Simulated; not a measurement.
# B4Lu2, a composed functional: a self-consistent calculation at fixed positions

Program: an electronic-structure code (development build), plane waves with its own PAW datasets. The cell is strained, with displaced atoms. It was generated, and needn't be a real material.

## Input

Lengths are in Å, energies in eV and positions fractional. Keys for the starting density, mixing and convergence are left out.

```yaml
crystal:
  lattice:
    - [3.184596, -0.036867, -3.83918]
    - [-1.577452, 2.887508, 0.040944]
    - [3.031557, -0.017204, 3.705215]
  atoms:
    - { symbol: B, position: [0.412333, 0.700091, 0.937213] }
    - { symbol: B, position: [0.922264, 0.682948, 0.390162] }
    - { symbol: B, position: [0.137397, 0.30398, 0.673748] }
    - { symbol: B, position: [0.573592, 0.348069, 0.09893] }
    - { symbol: Lu, position: [0.998566, 0.97772, 0.986539] }
    - { symbol: Lu, position: [0.512777, 0.055531, 0.503974] }
kpoints:
  mp_grid: { grid: [2, 4, 3], shift: [0, 0, 0] }
magnetization:
  spin_polarized: false
scf:
  occupations: { method: fermi_dirac }
hamiltonian:
  pseudopotentials: { kind: paw }
  xc: { preset: r2scan0, exx: 0.16 }
basis:
  ecutwfc: 500
```

## Result

The hybrid ran on the mesh above. Its free energy and density were then corrected to a 4×6×4 mesh, by adding the change that an r2SCAN run showed between the two meshes.

- Free energy: -30109.4008 eV per cell, -5018.2335 eV per atom (its zero depends on the PAW datasets)
- Valence electrons: 62
- k-points at the start of the run: 14
- Spin: not polarised

Electrons near each atom are the smooth valence density's integral over a sphere (radii in Å: B 1.15, Lu 1.40). The spheres may overlap, only waves up to 11 Å⁻¹ are summed, and the values aren't ionic charges.

| Atom | Electrons |
|---|---|
| B 1 | 3.37 |
| B 2 | 2.94 |
| B 3 | 3.27 |
| B 4 | 3.14 |
| Lu 5 | 23.33 |
| Lu 6 | 23.22 |

Long-wave Fourier components of the smooth valence density, as the integral over the cell of the density times exp(-iG·r), in electrons:

| h k l | d, Å | Re | Im |
|---|---|---|---|
| 1 0 0 | 4.478 | -0.37 | 1.01 |
| 0 0 1 | 4.335 | 1.02 | 2.36 |
| 1 0 -1 | 3.770 | 31.3 | -3.22 |
| 1 -1 0 | 3.041 | 1.18 | -7.07 |
| 0 1 -1 | 2.984 | -0.44 | 6.13 |
| 0 1 0 | 2.874 | 30.2 | -3.27 |
| 1 -1 1 | 2.752 | 28.7 | 4.07 |
| 1 0 1 | 2.713 | 30.9 | -0.06 |
| 2 0 -1 | 2.311 | 0.15 | 1.55 |
| 1 -1 -1 | 2.291 | 29.2 | 1.29 |
| 1 1 -1 | 2.280 | 28.2 | -4.65 |
| 2 -1 0 | 2.265 | 29.9 | 0.58 |
| 1 0 -2 | 2.251 | -0.85 | -1.93 |
| 2 0 0 | 2.239 | 28.8 | -2.02 |

This state isn't known to be the ground state.
